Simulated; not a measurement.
# LiRhTe6, PBE: a self-consistent calculation at fixed positions

Program: an electronic-structure code (development build), plane waves with its own PAW datasets. The cell is a known structure type with other elements put in, at an estimated volume. It was generated, and needn't be a real material.

## Input

Lengths are in Å, energies in eV and positions fractional. Keys for the starting density, mixing and convergence are left out.

```yaml
crystal:
  lattice:
    - [3.405788, 5.898994, 0.0]
    - [-3.405788, 5.898994, 0.0]
    - [0.0, -3.932663, 6.13237]
  atoms:
    - { symbol: Li, position: [0.5, 0.5, 0.5] }
    - { symbol: Rh, position: [0.0, 0.0, 0.0] }
    - { symbol: Te, position: [0.2352, 0.8902, 0.7615] }
    - { symbol: Te, position: [0.6361, 0.2352, 0.7615] }
    - { symbol: Te, position: [0.8902, 0.6361, 0.7615] }
    - { symbol: Te, position: [0.7648, 0.1098, 0.2385] }
    - { symbol: Te, position: [0.3639, 0.7648, 0.2385] }
    - { symbol: Te, position: [0.1098, 0.3639, 0.2385] }
kpoints:
  mp_grid: { grid: [3, 3, 3], shift: [0.0, 0.0, 0.5] }
magnetization:
  spin_polarized: false
scf:
  occupations: { method: fermi_dirac }
  lower_state_search: "off"
hamiltonian:
  pseudopotentials: { kind: paw }
  xc: pbe
basis:
  ecutwfc: 420
```

## Result

- Free energy: -48486.0327 eV per cell, -6060.7541 eV per atom (its zero depends on the PAW datasets)
- Energy extrapolated to zero smearing: -48485.8831 eV per cell
- Valence electrons: 116
- k-points at the start of the run: 6
- Spin: not polarised

Electrons near each atom are the smooth valence density's integral over a sphere (radii in Å: Li 1.40, Rh 1.40, Te 1.40). The spheres may overlap, only waves up to 11 Å⁻¹ are summed, and the values aren't ionic charges.

| Atom | Electrons |
|---|---|
| Li 1 | 2.86 |
| Rh 2 | 16.81 |
| Te 3 | 13.99 |
| Te 4 | 13.99 |
| Te 5 | 13.99 |
| Te 6 | 13.99 |
| Te 7 | 13.99 |
| Te 8 | 13.99 |

Long-wave Fourier components of the smooth valence density, as its integral over the cell times exp(-iG·r), in electrons:

| h k l | d, Å | Re | Im |
|---|---|---|---|
| 0 0 1 | 6.132 | 18.5 | 0.00 |
| 0 1 0 | 5.617 | 17.8 | 0.00 |
| 1 0 0 | 5.617 | 17.8 | 0.00 |
| 1 1 -1 | 5.617 | 17.8 | 0.00 |
| 1 1 0 | 4.966 | 26.9 | 0.00 |
| 0 1 -1 | 4.966 | 26.9 | 0.00 |
| 1 0 -1 | 4.966 | 26.9 | 0.00 |
| 0 1 1 | 3.627 | 6.12 | 0.00 |
| 1 0 1 | 3.627 | 6.12 | 0.00 |
| 1 1 -2 | 3.627 | 6.12 | 0.00 |
| 1 2 -1 | 3.406 | -15.1 | 0.00 |
| 1 -1 0 | 3.406 | -15.1 | 0.00 |
| 2 1 -1 | 3.406 | -15.1 | 0.00 |
| 0 1 -2 | 3.122 | 6.33 | 0.00 |

This state isn't known to be the ground state.
